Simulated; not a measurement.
# AgFeO2, r2SCANh: a self-consistent calculation at fixed positions

Program: an electronic-structure code (development build), plane waves with its own PAW datasets. The cell is a crystal's, with a point defect. It was generated, and needn't be a real material.

## Input

Lengths are in Å, energies in eV and positions fractional. Keys for the starting density, mixing and convergence are left out.

```yaml
crystal:
  lattice:
    - [3.096329, 0.028721, 0.031537]
    - [-1.523291, 2.666624, 0.022366]
    - [-1.475571, 0.969081, 6.09319]
  atoms:
    - { symbol: Ag, position: [0.987726, 0.003955, 0.9943] }
    - { symbol: Fe, position: [0.097668, 0.854983, 0.349721], spin: 4.0 }
    - { symbol: O, position: [0.885301, 0.087576, 0.662816] }
    - { symbol: O, position: [0.488782, 0.528177, 0.492146] }
kpoints:
  mp_grid: { grid: [4, 4, 2], shift: [0, 0, 0] }
magnetization:
  spin_polarized: true
scf:
  occupations: { method: fermi_dirac }
hamiltonian:
  pseudopotentials: { kind: paw }
  xc: r2scanh
basis:
  ecutwfc: 500
```

## Result

The hybrid ran on the mesh above. Its free energy and density were then corrected to a 7×7×3 mesh, by adding the change that an r2SCAN run showed between the two meshes.

- Free energy: -13217.8171 eV per cell, -3304.4543 eV per atom (its zero depends on the PAW datasets)
- Valence electrons: 47
- k-points at the start of the run: 20
- Spin: collinear
- Total spin moment of the cell: about 2.8 μB

Electrons near each atom are the smooth valence density's integral over a sphere (radii in Å: Ag 1.40, Fe 1.40, O 0.95). The spheres may overlap, only waves up to 11 Å⁻¹ are summed, and the values aren't ionic charges. The spin moments are the program's own, from other spheres that don't overlap.

| Atom | Electrons | Spin moment, μB |
|---|---|---|
| Ag 1 | 18.32 | 0.07 |
| Fe 2 | 15.91 | 3.42 |
| O 3 | 5.40 | -1.02 |
| O 4 | 5.67 | 0.07 |

Long-wave Fourier components of the smooth valence density, as the integral over the cell of the density times exp(-iG·r), in electrons:

| h k l | d, Å | Re | Im |
|---|---|---|---|
| 0 0 1 | 6.093 | 0.07 | -6.58 |
| 0 0 2 | 3.047 | 11.5 | 8.04 |
| 1 0 0 | 2.685 | 19.1 | -2.80 |
| 0 1 0 | 2.641 | 17.2 | 6.60 |
| 1 -1 -1 | 2.631 | 18.1 | 3.50 |
| 0 1 1 | 2.592 | 18.1 | -6.33 |
| 1 0 -1 | 2.569 | 15.6 | 6.96 |
| 1 -1 0 | 2.556 | 16.4 | -4.50 |
| 1 0 1 | 2.359 | 1.26 | -0.53 |
| 1 -1 -2 | 2.296 | 0.93 | 2.82 |
| 0 1 -1 | 2.283 | 0.82 | -2.59 |
| 0 1 2 | 2.192 | -5.49 | 1.89 |
| 1 -1 1 | 2.154 | -4.53 | 4.32 |
| 1 0 -2 | 2.140 | -4.34 | -3.86 |

This state isn't known to be the ground state. The atoms' spin moments are those before the correction to the finer mesh. A hybrid can settle in a wrong state on a partly filled d or f shell, so these values are doubtful.
